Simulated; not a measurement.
# As4F4Rb4, r2SCAN: a self-consistent calculation at fixed positions

Program: an electronic-structure code (development build), plane waves with its own PAW datasets. The cell is disordered. It was generated, and needn't be a real material.

## Input

Lengths are in Å, energies in eV and positions fractional. Keys for the starting density, mixing and convergence are left out.

```yaml
crystal:
  lattice:
    - [7.439848, 0.189672, 1.273502]
    - [0.237144, 7.755694, -0.505352]
    - [-1.51751, -0.135346, 5.586942]
  atoms:
    - { symbol: As, position: [0.854888, 0.634881, 0.140135] }
    - { symbol: As, position: [0.1625, 0.551207, 0.901704] }
    - { symbol: As, position: [0.618841, 0.88249, 0.263762] }
    - { symbol: As, position: [0.85844, 0.396763, 0.778326] }
    - { symbol: F, position: [0.598814, 0.35175, 0.941546] }
    - { symbol: F, position: [0.291496, 0.919056, 0.150614] }
    - { symbol: F, position: [0.214814, 0.71342, 0.242511] }
    - { symbol: F, position: [0.67156, 0.076679, 0.020481] }
    - { symbol: Rb, position: [0.489437, 0.583881, 0.572937] }
    - { symbol: Rb, position: [0.918214, 0.887546, 0.723088] }
    - { symbol: Rb, position: [0.385052, 0.088087, 0.666451] }
    - { symbol: Rb, position: [0.97406, 0.236828, 0.270611] }
kpoints:
  mp_grid: { grid: [3, 3, 3], shift: [0.0, 0.5, 0.0] }
magnetization:
  spin_polarized: false
scf:
  occupations: { method: fermi_dirac }
  lower_state_search: "off"
hamiltonian:
  pseudopotentials: { kind: paw }
  xc: r2scan
basis:
  ecutwfc: 500
```

## Result

- Free energy: -35807.9967 eV per cell, -2983.9997 eV per atom (its zero depends on the PAW datasets)
- Energy extrapolated to zero smearing: -35807.8844 eV per cell
- Valence electrons: 124
- k-points at the start of the run: 14
- Spin: not polarised

Electrons near each atom are the smooth valence density's integral over a sphere (radii in Å: As 1.40, F 0.96, Rb 1.40). The spheres may overlap, only waves up to 11 Å⁻¹ are summed, and the values aren't ionic charges.

| Atom | Electrons |
|---|---|
| As 1 | 13.79 |
| As 2 | 13.74 |
| As 3 | 13.66 |
| As 4 | 13.83 |
| F 5 | 6.65 |
| F 6 | 6.62 |
| F 7 | 6.63 |
| F 8 | 6.64 |
| Rb 9 | 7.47 |
| Rb 10 | 7.48 |
| Rb 11 | 7.44 |
| Rb 12 | 7.47 |

Long-wave Fourier components of the smooth valence density, as its integral over the cell times exp(-iG·r), in electrons:

| h k l | d, Å | Re | Im |
|---|---|---|---|
| 0 1 0 | 7.737 | -10.7 | 14.4 |
| 1 0 0 | 7.511 | 6.12 | 15.7 |
| 0 0 1 | 5.741 | 26.0 | -4.23 |
| 1 1 0 | 5.487 | -12.1 | -0.26 |
| 1 -1 0 | 5.296 | -28.1 | 0.40 |
| 0 1 -1 | 4.823 | -33.4 | 18.7 |
| 1 0 -1 | 4.779 | 7.24 | -0.22 |
| 0 1 1 | 4.423 | 11.6 | -18.0 |
| 1 0 1 | 4.370 | 11.2 | 10.9 |
| 1 1 -1 | 4.256 | 2.30 | 1.78 |
| 1 -1 -1 | 3.899 | -29.0 | -7.90 |
| 1 -1 1 | 3.886 | -9.56 | -8.63 |
| 0 2 0 | 3.868 | 12.2 | 2.36 |
| 2 0 0 | 3.755 | -7.98 | 2.67 |

This state isn't known to be the ground state.
